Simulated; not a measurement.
# Ru2TbH2, a composed functional: a self-consistent calculation at fixed positions

Program: an electronic-structure code (development build), plane waves with its own PAW datasets. The cell is a known structure type with other elements put in, at an estimated volume. It was generated, and needn't be a real material.

## Input

Lengths are in Å, energies in eV and positions fractional. Keys for the starting density, mixing and convergence are left out.

```yaml
crystal:
  lattice:
    - [0.0, 3.851734, 0.0]
    - [3.851734, 0.0, 0.0]
    - [1.925867, 1.925867, -4.507377]
  atoms:
    - { symbol: Ru, position: [0.75, 0.25, 0.5] }
    - { symbol: Ru, position: [0.25, 0.75, 0.5] }
    - { symbol: Tb, position: [0.0, 0.0, 0.0] }
    - { symbol: H, position: [0.369, 0.369, 0.262] }
    - { symbol: H, position: [0.631, 0.631, 0.738] }
kpoints:
  mp_grid: { grid: [3, 3, 3], shift: [0, 0, 0] }
magnetization:
  spin_polarized: false
scf:
  occupations: { method: fermi_dirac }
hamiltonian:
  pseudopotentials: { kind: paw }
  xc: { exchange: pbe, correlation: pbe, exx: { coeff: 0.405 } }
basis:
  ecutwfc: 420
```

## Result

The hybrid ran on the mesh above. Its free energy and density were then corrected to a 5×5×4 mesh, by adding the change that a PBE run showed between the two meshes.

- Free energy: -21728.4640 eV per cell, -4345.6928 eV per atom (its zero depends on the PAW datasets)
- Valence electrons: 53
- Spin: not polarised

Electrons near each atom are the smooth valence density's integral over a sphere (radii in Å: Ru 1.40, Tb 1.40, H 0.66). The spheres may overlap, only waves up to 11 Å⁻¹ are summed, and the values aren't ionic charges.

| Atom | Electrons |
|---|---|
| Ru 1 | 15.21 |
| Ru 2 | 15.21 |
| Tb 3 | 16.73 |
| H 4 | 0.55 |
| H 5 | 0.55 |

Long-wave Fourier components of the smooth valence density, as its integral over the cell times exp(-iG·r), in electrons:

| h k l | d, Å | Re | Im |
|---|---|---|---|
| 0 0 1 | 4.507 | -10.8 | 0.00 |
| 0 1 0 | 3.542 | 12.0 | 0.00 |
| 0 1 1 | 3.542 | 12.0 | 0.00 |
| 1 0 0 | 3.542 | 12.0 | 0.00 |
| 1 0 1 | 3.542 | 12.0 | 0.00 |
| 1 1 1 | 2.724 | -5.97 | 0.00 |
| 1 -1 0 | 2.724 | -5.97 | 0.00 |
| 0 1 2 | 2.369 | 9.95 | 0.00 |
| 0 1 -1 | 2.369 | 9.96 | 0.00 |
| 1 0 2 | 2.369 | 9.94 | 0.00 |
| 1 0 -1 | 2.369 | 9.94 | 0.00 |
| 1 1 0 | 2.331 | 23.7 | 0.00 |
| 1 1 2 | 2.331 | 23.7 | 0.00 |
| 1 -1 1 | 2.331 | 23.7 | 0.00 |

A later search on this cell and these settings reached a lower state, so the state above isn't the ground state.
